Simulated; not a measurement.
# Cl6Sb2, r2SCAN: a self-consistent calculation at fixed positions

Program: an electronic-structure code (development build), plane waves with its own PAW datasets. The cell is a known structure type with other elements put in, at an estimated volume. It was generated, and needn't be a real material.

## Input

Lengths are in Å, energies in eV and positions fractional. Keys for the starting density, mixing and convergence are left out.

```yaml
crystal:
  lattice:
    - [3.095172, 5.358029, 0.0]
    - [3.095172, -5.358029, 0.0]
    - [2.063174, 0.0, -5.924617]
  atoms:
    - { symbol: Cl, position: [0.226, 0.226, 0.781] }
    - { symbol: Cl, position: [0.774, 0.774, 0.219] }
    - { symbol: Cl, position: [0.425, 0.075, 0.219] }
    - { symbol: Cl, position: [0.925, 0.575, 0.781] }
    - { symbol: Cl, position: [0.575, 0.925, 0.781] }
    - { symbol: Cl, position: [0.075, 0.425, 0.219] }
    - { symbol: Sb, position: [0.167, 0.833, 0.0] }
    - { symbol: Sb, position: [0.833, 0.167, 0.0] }
kpoints:
  mp_grid: { grid: [4, 4, 3], shift: [0.0, 0.0, 0.0] }
magnetization:
  spin_polarized: false
scf:
  occupations: { method: fermi_dirac }
  lower_state_search: "off"
hamiltonian:
  pseudopotentials: { kind: paw }
  xc: r2scan
basis:
  ecutwfc: 500
```

## Result

- Free energy: -19502.3412 eV per cell, -2437.7927 eV per atom (its zero depends on the PAW datasets)
- Energy extrapolated to zero smearing: -19502.3412 eV per cell
- Valence electrons: 72
- k-points at the start of the run: 17
- Spin: not polarised

Electrons near each atom are the smooth valence density's integral over a sphere (radii in Å: Cl 1.28, Sb 1.40). The spheres may overlap, only waves up to 11 Å⁻¹ are summed, and the values aren't ionic charges.

| Atom | Electrons |
|---|---|
| Cl 1 | 6.39 |
| Cl 2 | 6.39 |
| Cl 3 | 6.40 |
| Cl 4 | 6.40 |
| Cl 5 | 6.40 |
| Cl 6 | 6.40 |
| Sb 7 | 13.41 |
| Sb 8 | 13.41 |

Long-wave Fourier components of the smooth valence density, as the integral over the cell of the density times exp(-iG·r), in electrons:

| h k l | d, Å | Re | Im |
|---|---|---|---|
| 0 0 1 | 5.925 | 31.9 | 0.00 |
| 1 -1 0 | 5.358 | -14.2 | 0.00 |
| 0 1 0 | 5.132 | 13.5 | 0.00 |
| 1 0 0 | 5.132 | 13.5 | 0.00 |
| 0 1 1 | 4.590 | 12.5 | 0.00 |
| 1 0 1 | 4.590 | 12.5 | 0.00 |
| 1 -1 1 | 3.974 | -11.0 | 0.00 |
| 1 -1 -1 | 3.974 | -11.0 | 0.00 |
| 0 1 -1 | 3.421 | 9.23 | 0.00 |
| 1 0 -1 | 3.421 | 9.23 | 0.00 |
| 1 1 1 | 3.049 | 15.8 | 0.00 |
| 1 -2 0 | 3.048 | -16.7 | 0.00 |
| 2 -1 0 | 3.048 | -16.7 | 0.00 |
| 0 1 2 | 2.962 | 7.94 | 0.00 |

This state isn't known to be the ground state.
